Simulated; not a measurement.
# LiBa2OsO6, r2SCAN: a self-consistent calculation at fixed positions

Program: an electronic-structure code (development build), plane waves with its own PAW datasets. The cell is strained, with displaced atoms. It was generated, and needn't be a real material.

## Input

Lengths are in Å, energies in eV and positions fractional. Keys for the starting density, mixing and convergence are left out.

```yaml
crystal:
  lattice:
    - [-0.022, 4.082168, 3.961118]
    - [4.005358, 0.010276, 3.928842]
    - [4.036608, 4.081143, -0.020974]
  atoms:
    - { symbol: Li, position: [0.520046, 0.514612, 0.498216] }
    - { symbol: Ba, position: [0.253884, 0.268522, 0.245289] }
    - { symbol: Ba, position: [0.759003, 0.759208, 0.745166] }
    - { symbol: Os, position: [0.001614, 0.979143, 0.992844] }
    - { symbol: O, position: [0.780239, 0.225766, 0.21999] }
    - { symbol: O, position: [0.248506, 0.779606, 0.226412] }
    - { symbol: O, position: [0.221575, 0.786291, 0.758153] }
    - { symbol: O, position: [0.773812, 0.20255, 0.755403] }
    - { symbol: O, position: [0.220372, 0.250397, 0.776416] }
    - { symbol: O, position: [0.751756, 0.762212, 0.27332] }
kpoints:
  mp_grid: { grid: [4, 4, 4], shift: [0.0, 0.0, 0.5] }
magnetization:
  spin_polarized: false
scf:
  occupations: { method: gaussian, width: 0.0135 }
  lower_state_search: "off"
hamiltonian:
  pseudopotentials: { kind: paw }
  xc: r2scan
basis:
  ecutwfc: 500
```

## Result

- Free energy: -26949.0345 eV per cell, -2694.9034 eV per atom (its zero depends on the PAW datasets)
- Energy extrapolated to zero smearing: -26949.0342 eV per cell
- Valence electrons: 75
- k-points at the start of the run: 32
- Spin: not polarised

Electrons near each atom are the smooth valence density's integral over a sphere (radii in Å: Li 1.40, Ba 1.40, Os 1.40, O 0.95). The spheres may overlap, only waves up to 11 Å⁻¹ are summed, and the values aren't ionic charges.

| Atom | Electrons |
|---|---|
| Li 1 | 3.26 |
| Ba 2 | 7.40 |
| Ba 3 | 7.42 |
| Os 4 | 16.29 |
| O 5 | 5.72 |
| O 6 | 5.69 |
| O 7 | 5.86 |
| O 8 | 5.75 |
| O 9 | 5.69 |
| O 10 | 5.76 |

Long-wave Fourier components of the smooth valence density, as the integral over the cell of the density times exp(-iG·r), in electrons:

| h k l | d, Å | Re | Im |
|---|---|---|---|
| 1 0 0 | 4.664 | 13.8 | 0.22 |
| 0 0 1 | 4.662 | 12.1 | 0.56 |
| 1 1 1 | 4.629 | 11.6 | 2.09 |
| 0 1 0 | 4.614 | 14.2 | 1.75 |
| 1 0 1 | 4.077 | 13.0 | 0.33 |
| 0 1 1 | 4.032 | 13.2 | 1.20 |
| 1 1 0 | 3.955 | 12.9 | 1.09 |
| 1 1 2 | 2.870 | 7.47 | -2.98 |
| 1 -1 0 | 2.863 | 8.57 | 0.96 |
| 2 1 1 | 2.843 | 7.47 | 0.42 |
| 1 0 -1 | 2.842 | 8.23 | -3.75 |
| 0 1 -1 | 2.835 | 7.85 | -2.13 |
| 1 2 1 | 2.805 | 6.95 | 2.96 |
| 2 0 1 | 2.452 | 6.59 | 0.90 |

This state isn't known to be the ground state.
